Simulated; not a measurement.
# Li3N, PBE: a self-consistent calculation at fixed positions

Program: an electronic-structure code (development build), plane waves with its own PAW datasets. The cell matches entry 4311893 of the Crystallography Open Database, at 1.042 times its volume per atom.

## Input

Lengths are in Å, energies in eV and positions fractional. Keys for the starting density, mixing and convergence are left out.

```yaml
crystal:
  lattice:
    - [3.72755297, 0.0, 0.0]
    - [-1.86378156, 3.22815198, 0.0]
    - [0.0, 0.0, 3.93404505]
  atoms:
    - { symbol: Li, position: [0.0, 0.0, 0.5] }
    - { symbol: Li, position: [0.3333, 0.6667, 0.0] }
    - { symbol: Li, position: [0.6666, 0.3333, 0.0] }
    - { symbol: "N", position: [0.0, 0.0, 0.0] }
kpoints:
  mp_grid: { grid: [6, 6, 5], shift: [0.0, 0.0, 0.5] }
magnetization:
  spin_polarized: false
scf:
  occupations: { method: fermi_dirac, width: 0.0526 }
  lower_state_search: "off"
hamiltonian:
  pseudopotentials: { kind: paw }
  xc: pbe
basis:
  ecutwfc: 420
```

## Result

- Free energy: -999.5532 eV per cell, -249.8883 eV per atom (its zero depends on the PAW datasets)
- Energy extrapolated to zero smearing: -999.5532 eV per cell
- Valence electrons: 14
- k-points at the start of the run: 39
- Spin: not polarised

Electrons near each atom are the smooth valence density's integral over a sphere (radii in Å: Li 1.40, N 1.02). The spheres may overlap, only waves up to 11 Å⁻¹ are summed, and the values aren't ionic charges.

| Atom | Electrons |
|---|---|
| Li 1 | 3.23 |
| Li 2 | 3.18 |
| Li 3 | 3.18 |
| N 4 | 4.72 |

Long-wave Fourier components of the smooth valence density, as its integral over the cell times exp(-iG·r), in electrons:

| h k l | d, Å | Re | Im |
|---|---|---|---|
| 0 0 1 | 3.934 | 6.54 | 0.00 |
| 1 0 0 | 3.228 | 3.82 | 0.00 |
| 1 -1 0 | 3.228 | 3.82 | 0.00 |
| 0 1 0 | 3.228 | 3.82 | 0.00 |
| 1 0 1 | 2.495 | -0.55 | 0.00 |
| 1 0 -1 | 2.495 | -0.55 | 0.00 |
| 1 -1 1 | 2.495 | -0.55 | 0.00 |
| 1 -1 -1 | 2.495 | -0.55 | 0.00 |
| 0 1 1 | 2.495 | -0.55 | 0.00 |
| 0 1 -1 | 2.495 | -0.55 | 0.00 |
| 0 0 2 | 1.967 | 6.34 | 0.00 |
| 2 -1 0 | 1.864 | 5.96 | 0.00 |
| 1 1 0 | 1.864 | 5.96 | 0.00 |
| 1 -2 0 | 1.864 | 5.96 | 0.00 |

This state isn't known to be the ground state.
